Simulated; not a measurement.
# O4Au2K2Li4, a composed functional: a self-consistent calculation at fixed positions

Program: an electronic-structure code (development build), plane waves with its own PAW datasets. The cell is a known structure type with other elements put in, at an estimated volume. It was generated, and needn't be a real material.

## Input

Lengths are in Å, energies in eV and positions fractional. Keys for the starting density, mixing and convergence are left out.

```yaml
crystal:
  lattice:
    - [9.561783, 0.0, 0.0]
    - [0.0, 5.101607, 0.0]
    - [0.0, 0.0, 3.729245]
  atoms:
    - { symbol: O, position: [0.1442, 0.753, 0.0] }
    - { symbol: O, position: [0.8558, 0.247, 0.0] }
    - { symbol: O, position: [0.6442, 0.747, 0.5] }
    - { symbol: O, position: [0.3558, 0.253, 0.5] }
    - { symbol: Au, position: [0.0, 0.0, 0.0] }
    - { symbol: Au, position: [0.5, 0.5, 0.5] }
    - { symbol: K, position: [0.0, 0.5, 0.5] }
    - { symbol: K, position: [0.5, 0.0, 0.0] }
    - { symbol: Li, position: [0.2648, 0.3996, 0.0] }
    - { symbol: Li, position: [0.7352, 0.6004, 0.0] }
    - { symbol: Li, position: [0.7648, 0.1004, 0.5] }
    - { symbol: Li, position: [0.2352, 0.8996, 0.5] }
kpoints:
  mp_grid: { grid: [2, 4, 5], shift: [0.5, 0.0, 0.0] }
magnetization:
  spin_polarized: false
scf:
  occupations: { method: fermi_dirac }
  lower_state_search: "off"
hamiltonian:
  pseudopotentials: { kind: paw }
  xc: { exchange: r2scan, correlation: pbesol }
basis:
  ecutwfc: 500
```

## Result

- Free energy: -32552.8454 eV per cell, -2712.7371 eV per atom (its zero depends on the PAW datasets)
- Energy extrapolated to zero smearing: -32552.8454 eV per cell
- Valence electrons: 92
- k-points at the start of the run: 9
- Spin: not polarised

Electrons near each atom are the smooth valence density's integral over a sphere (radii in Å: O 0.95, Au 1.40, K 1.40, Li 1.40). The spheres may overlap, only waves up to 11 Å⁻¹ are summed, and the values aren't ionic charges.

| Atom | Electrons |
|---|---|
| O 1 | 5.76 |
| O 2 | 5.76 |
| O 3 | 5.76 |
| O 4 | 5.76 |
| Au 5 | 18.49 |
| Au 6 | 18.49 |
| K 7 | 7.96 |
| K 8 | 7.96 |
| Li 9 | 2.74 |
| Li 10 | 2.74 |
| Li 11 | 2.74 |
| Li 12 | 2.74 |

Long-wave Fourier components of the smooth valence density, as its integral over the cell times exp(-iG·r), in electrons:

| h k l | d, Å | Re | Im |
|---|---|---|---|
| 2 0 0 | 4.781 | 30.4 | 0.00 |
| 1 1 0 | 4.501 | 17.8 | 0.00 |
| 1 -1 0 | 4.501 | 17.8 | 0.00 |
| 2 1 0 | 3.489 | 20.3 | 0.00 |
| 2 -1 0 | 3.489 | -20.3 | 0.00 |
| 1 0 1 | 3.474 | 26.2 | 0.00 |
| 1 0 -1 | 3.474 | 26.2 | 0.00 |
| 0 1 1 | 3.011 | 27.9 | 0.00 |
| 0 1 -1 | 3.011 | 27.9 | 0.00 |
| 1 1 1 | 2.872 | 9.74 | 0.00 |
| 1 1 -1 | 2.872 | 9.74 | 0.00 |
| 1 -1 1 | 2.872 | -9.74 | 0.00 |
| 1 -1 -1 | 2.872 | -9.74 | 0.00 |
| 3 1 0 | 2.703 | 10.4 | 0.00 |

This state isn't known to be the ground state.
